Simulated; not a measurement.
# Cu2Ga2S4, PBE: a self-consistent calculation at fixed positions

Program: an electronic-structure code (development build), plane waves with its own PAW datasets. The cell is a known structure type with other elements put in, at an estimated volume. It was generated, and needn't be a real material.

## Input

Lengths are in Å, energies in eV and positions fractional. Keys for the starting density, mixing and convergence are left out.

```yaml
crystal:
  lattice:
    - [0.0, 5.440819, 0.0]
    - [5.440819, 0.0, 0.0]
    - [2.72041, 2.72041, -5.338086]
  atoms:
    - { symbol: Cu, position: [0.0, 0.0, 0.0] }
    - { symbol: Cu, position: [0.75, 0.25, 0.5] }
    - { symbol: Ga, position: [0.5, 0.5, 0.0] }
    - { symbol: Ga, position: [0.25, 0.75, 0.5] }
    - { symbol: S, position: [0.375, 0.37562, 0.75] }
    - { symbol: S, position: [0.62438, 0.125, 0.25] }
    - { symbol: S, position: [0.875, 0.87438, 0.75] }
    - { symbol: S, position: [0.12562, 0.625, 0.25] }
kpoints:
  mp_grid: { grid: [4, 4, 4], shift: [0.0, 0.0, 0.0] }
magnetization:
  spin_polarized: false
scf:
  occupations: { method: cold, width: 0.0828 }
  lower_state_search: "off"
hamiltonian:
  pseudopotentials: { kind: paw }
  xc: pbe
basis:
  ecutwfc: 420
```

## Result

- Free energy: -24429.2764 eV per cell, -3053.6596 eV per atom (its zero depends on the PAW datasets)
- Energy extrapolated to zero smearing: -24429.2764 eV per cell
- Valence electrons: 88
- k-points at the start of the run: 13
- Spin: not polarised

Electrons near each atom are the smooth valence density's integral over a sphere (radii in Å: Cu 1.40, Ga 1.40, S 1.32). The spheres may overlap, only waves up to 11 Å⁻¹ are summed, and the values aren't ionic charges.

| Atom | Electrons |
|---|---|
| Cu 1 | 18.65 |
| Cu 2 | 18.65 |
| Ga 3 | 12.18 |
| Ga 4 | 12.18 |
| S 5 | 5.43 |
| S 6 | 5.43 |
| S 7 | 5.43 |
| S 8 | 5.43 |

Long-wave Fourier components of the smooth valence density, as its integral over the cell times exp(-iG·r), in electrons:

| h k l | d, Å | Re | Im |
|---|---|---|---|
| 0 1 0 | 4.848 | 6.01 | -6.01 |
| 0 1 1 | 4.848 | 6.01 | 6.01 |
| 1 0 0 | 4.848 | 6.01 | 6.01 |
| 1 0 1 | 4.848 | 6.01 | -6.01 |
| 1 1 0 | 3.121 | 48.0 | 11.2 |
| 1 1 2 | 3.121 | 48.0 | -11.2 |
| 1 -1 1 | 3.121 | 48.0 | 11.2 |
| 1 -1 -1 | 3.121 | 48.0 | -11.2 |
| 0 1 -1 | 2.978 | 5.62 | 5.62 |
| 1 0 -1 | 2.978 | 5.62 | -5.62 |
| 0 1 2 | 2.978 | 5.62 | -5.62 |
| 1 0 2 | 2.978 | 5.62 | 5.62 |
| 0 2 1 | 2.720 | 36.2 | 0.00 |
| 2 0 1 | 2.720 | 36.2 | 0.00 |

This state isn't known to be the ground state.
